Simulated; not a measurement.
# Ir2B2Ba, HSE06: a self-consistent calculation at fixed positions

Program: an electronic-structure code (development build), plane waves with its own PAW datasets. The cell matches entry 7209455 of the Crystallography Open Database, at 1.044 times its volume per atom.

## Input

Lengths are in Å, energies in eV and positions fractional. Keys for the starting density, mixing and convergence are left out.

```yaml
crystal:
  lattice:
    - [0.0, 3.992581, 0.0]
    - [3.992581, 0.0, 0.0]
    - [1.99629, 1.99629, -5.786959]
  atoms:
    - { symbol: Ir, position: [0.75, 0.25, 0.5] }
    - { symbol: Ir, position: [0.25, 0.75, 0.5] }
    - { symbol: B, position: [0.375, 0.375, 0.25] }
    - { symbol: B, position: [0.625, 0.625, 0.75] }
    - { symbol: Ba, position: [0.0, 0.0, 0.0] }
kpoints:
  mp_grid: { grid: [3, 3, 2], shift: [0, 0, 0] }
magnetization:
  spin_polarized: false
scf:
  occupations: { method: cold, width: 0.0506 }
hamiltonian:
  pseudopotentials: { kind: paw }
  xc: hse06
basis:
  ecutwfc: 420
```

## Result

The hybrid ran on the mesh above. Its free energy and density were then corrected to a 5×5×3 mesh, by adding the change that a PBE run showed between the two meshes.

- Free energy: -30138.8308 eV per cell, -6027.7662 eV per atom (its zero depends on the PAW datasets)
- Valence electrons: 50
- k-points at the start of the run: 8
- Spin: not polarised

Electrons near each atom are the smooth valence density's integral over a sphere (radii in Å: Ir 1.40, B 1.15, Ba 1.40). The spheres may overlap, only waves up to 11 Å⁻¹ are summed, and the values aren't ionic charges.

| Atom | Electrons |
|---|---|
| Ir 1 | 15.83 |
| Ir 2 | 15.83 |
| B 3 | 2.35 |
| B 4 | 2.35 |
| Ba 5 | 7.40 |

Long-wave Fourier components of the smooth valence density, as its integral over the cell times exp(-iG·r), in electrons:

| h k l | d, Å | Re | Im |
|---|---|---|---|
| 0 0 1 | 5.787 | -22.0 | 0.00 |
| 0 1 0 | 3.774 | 2.37 | 0.00 |
| 0 1 1 | 3.774 | 2.37 | 0.00 |
| 1 0 0 | 3.774 | 2.37 | 0.00 |
| 1 0 1 | 3.774 | 2.37 | 0.00 |
| 0 0 2 | 2.893 | 19.7 | 0.00 |
| 1 -1 0 | 2.823 | -13.3 | 0.00 |
| 1 1 1 | 2.823 | -13.3 | 0.00 |
| 0 1 2 | 2.774 | 4.40 | 0.00 |
| 0 1 -1 | 2.774 | 4.40 | 0.00 |
| 1 0 2 | 2.774 | 4.40 | 0.00 |
| 1 0 -1 | 2.774 | 4.40 | 0.00 |
| 1 -1 1 | 2.537 | 18.8 | 0.00 |
| 1 -1 -1 | 2.537 | 18.8 | 0.00 |

This state isn't known to be the ground state.
